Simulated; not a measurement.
# Ga14Rb2, a composed functional: a self-consistent calculation at fixed positions

Program: an electronic-structure code (development build), plane waves with its own PAW datasets. The cell is a known structure type with other elements put in, at an estimated volume, with no exact symmetry. It was generated, and needn't be a real material.

## Input

Lengths are in Å, energies in eV and positions fractional. Keys for the starting density, mixing and convergence are left out.

```yaml
crystal:
  lattice:
    - [5.75388082, 3.31653762, 0.02646701]
    - [5.73816752, -3.28933234, -0.00288962]
    - [-1.93529369, -3.34978611, -9.55959962]
  atoms:
    - { symbol: Ga, position: [0.742964, 0.172298, 0.548824] }
    - { symbol: Ga, position: [0.267692, 0.822836, 0.418604] }
    - { symbol: Ga, position: [0.581133, 0.466349, 0.157563] }
    - { symbol: Ga, position: [0.398607, 0.565825, 0.876464] }
    - { symbol: Ga, position: [0.448916, 0.239174, 0.262506] }
    - { symbol: Ga, position: [0.537563, 0.761024, 0.740104] }
    - { symbol: Ga, position: [0.489047, 0.265064, 0.745413] }
    - { symbol: Ga, position: [0.071928, 0.250554, 0.270825] }
    - { symbol: Ga, position: [0.437247, 0.796086, 0.256123] }
    - { symbol: Ga, position: [0.986133, 0.742527, 0.735046] }
    - { symbol: Rb, position: [0.016422, 0.21831, 0.912947] }
    - { symbol: Rb, position: [0.874474, 0.812681, 0.094471] }
    - { symbol: Ga, position: [0.83513, 0.830642, 0.438885] }
    - { symbol: Ga, position: [0.777201, 0.570516, 0.569738] }
    - { symbol: Ga, position: [0.130634, 0.17912, 0.556232] }
    - { symbol: Ga, position: [0.24264, 0.441023, 0.441075] }
kpoints:
  mp_grid: { grid: [4, 3, 2], shift: [0.5, 0.0, 0.5] }
magnetization:
  spin_polarized: false
scf:
  occupations: { method: methfessel_paxton, width: 0.0209 }
  lower_state_search: "off"
hamiltonian:
  pseudopotentials: { kind: paw }
  xc:
    exchange: { pbe: { weight: 1.0, kappa: 1.13, mu: 0.112 } }
    correlation: { pbe: { weight: 1.0, beta: 0.0782 } }
basis:
  ecutwfc: 420
```

## Result

- Free energy: -58622.9689 eV per cell, -3663.9356 eV per atom (its zero depends on the PAW datasets)
- Energy extrapolated to zero smearing: -58622.9690 eV per cell
- Valence electrons: 200
- k-points at the start of the run: 12
- Spin: not polarised

Electrons near each atom are the smooth valence density's integral over a sphere (radii in Å: Ga 1.40, Rb 1.40). The spheres may overlap, only waves up to 11 Å⁻¹ are summed, and the values aren't ionic charges.

| Atom | Electrons |
|---|---|
| Ga 1 | 12.05 |
| Ga 2 | 12.16 |
| Ga 3 | 12.12 |
| Ga 4 | 12.23 |
| Ga 5 | 12.08 |
| Ga 6 | 11.88 |
| Ga 7 | 11.87 |
| Ga 8 | 12.10 |
| Ga 9 | 12.16 |
| Ga 10 | 12.04 |
| Rb 11 | 7.50 |
| Rb 12 | 7.47 |
| Ga 13 | 12.14 |
| Ga 14 | 12.18 |
| Ga 15 | 12.08 |
| Ga 16 | 12.17 |

Long-wave Fourier components of the smooth valence density, as the integral over the cell of the density times exp(-iG·r), in electrons:

| h k l | d, Å | Re | Im |
|---|---|---|---|
| 0 0 1 | 9.541 | -44.7 | -3.84 |
| 1 0 -1 | 5.637 | -1.18 | -3.69 |
| 1 1 0 | 5.630 | 5.70 | -0.57 |
| 0 1 0 | 5.598 | -14.8 | 1.97 |
| 1 1 -1 | 5.338 | 25.4 | -2.77 |
| 0 1 1 | 5.319 | -20.0 | -2.75 |
| 1 0 0 | 5.309 | -15.6 | -5.79 |
| 0 0 2 | 4.770 | -18.1 | 4.56 |
| 1 0 -2 | 4.497 | 1.71 | 12.6 |
| 1 1 1 | 4.473 | 4.87 | 0.69 |
| 0 1 -1 | 4.453 | -0.64 | 7.32 |
| 1 1 -2 | 4.062 | 15.4 | -3.47 |
| 0 1 2 | 4.057 | -7.54 | -1.07 |
| 1 0 1 | 4.034 | -28.9 | 4.22 |

This state isn't known to be the ground state.
